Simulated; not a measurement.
# Cr2F2Cl2, r2SCANh: a self-consistent calculation at fixed positions

Program: an electronic-structure code (development build), plane waves with its own PAW datasets. The cell is a known structure type with other elements put in, then strained and with its atoms displaced. It was generated, and needn't be a real material.

## Input

Lengths are in Å, energies in eV and positions fractional. Keys for the starting density, mixing and convergence are left out.

```yaml
crystal:
  lattice:
    - [3.684679, 0.043324, 0.064849]
    - [0.043204, 3.509984, 0.037068]
    - [0.137401, 0.078757, 7.59461]
  atoms:
    - { symbol: Cr, position: [0.024104, 0.537949, 0.062547], spin: 3.0 }
    - { symbol: Cr, position: [0.474916, 0.968193, 0.925786], spin: -3.0 }
    - { symbol: F, position: [0.98619, 0.956939, 0.940716] }
    - { symbol: F, position: [0.493819, 0.507977, 0.067796] }
    - { symbol: Cl, position: [0.992118, 0.008144, 0.312093] }
    - { symbol: Cl, position: [0.493608, 0.492607, 0.705661] }
kpoints:
  mp_grid: { grid: [5, 5, 3], shift: [0, 0, 0] }
magnetization:
  spin_polarized: true
scf:
  occupations: { method: fermi_dirac, width: 0.0302 }
hamiltonian:
  pseudopotentials: { kind: paw }
  xc: r2scanh
total_charge: -2
basis:
  ecutwfc: 500
```

## Result

- Free energy: -10533.4353 eV per cell, -1755.5725 eV per atom (its zero depends on the PAW datasets)
- Energy extrapolated to zero smearing: -10533.4353 eV per cell
- Valence electrons: 58
- k-points at the start of the run: 38
- Spin: collinear
- Total spin moment of the cell: about 0.0 μB

Electrons near each atom are the smooth valence density's integral over a sphere (radii in Å: Cr 1.40, F 0.96, Cl 1.28). The spheres may overlap, only waves up to 11 Å⁻¹ are summed, and the values aren't ionic charges. The spin moments are the program's own, from other spheres that don't overlap.

| Atom | Electrons | Spin moment, μB |
|---|---|---|
| Cr 1 | 15.19 | 3.02 |
| Cr 2 | 14.69 | -3.18 |
| F 3 | 7.10 | 0.02 |
| F 4 | 7.05 | 0.00 |
| Cl 5 | 6.42 | 0.06 |
| Cl 6 | 6.48 | -0.06 |

Long-wave Fourier components of the smooth valence density, as its integral over the cell times exp(-iG·r), in electrons:

| h k l | d, Å | Re | Im |
|---|---|---|---|
| 0 0 1 | 7.590 | 31.9 | 0.75 |
| 0 0 2 | 3.795 | 15.3 | 1.42 |
| 1 0 0 | 3.682 | -0.02 | -3.02 |
| 0 1 0 | 3.509 | -0.12 | 5.95 |
| 1 0 1 | 3.360 | 0.17 | -14.5 |
| 1 0 -1 | 3.268 | -0.22 | 8.79 |
| 0 1 1 | 3.210 | -1.14 | 10.7 |
| 0 1 -1 | 3.160 | -0.27 | 0.60 |
| 1 0 2 | 2.691 | 1.34 | -3.96 |
| 0 1 2 | 2.603 | -0.88 | 27.3 |
| 1 0 -2 | 2.597 | 2.16 | 0.80 |
| 1 1 0 | 2.571 | -0.99 | 2.17 |
| 0 1 -2 | 2.551 | 0.37 | -19.2 |
| 0 0 3 | 2.530 | 12.7 | -0.50 |

This state isn't known to be the ground state. A hybrid can settle in a wrong state on a partly filled d or f shell, so these values are doubtful.
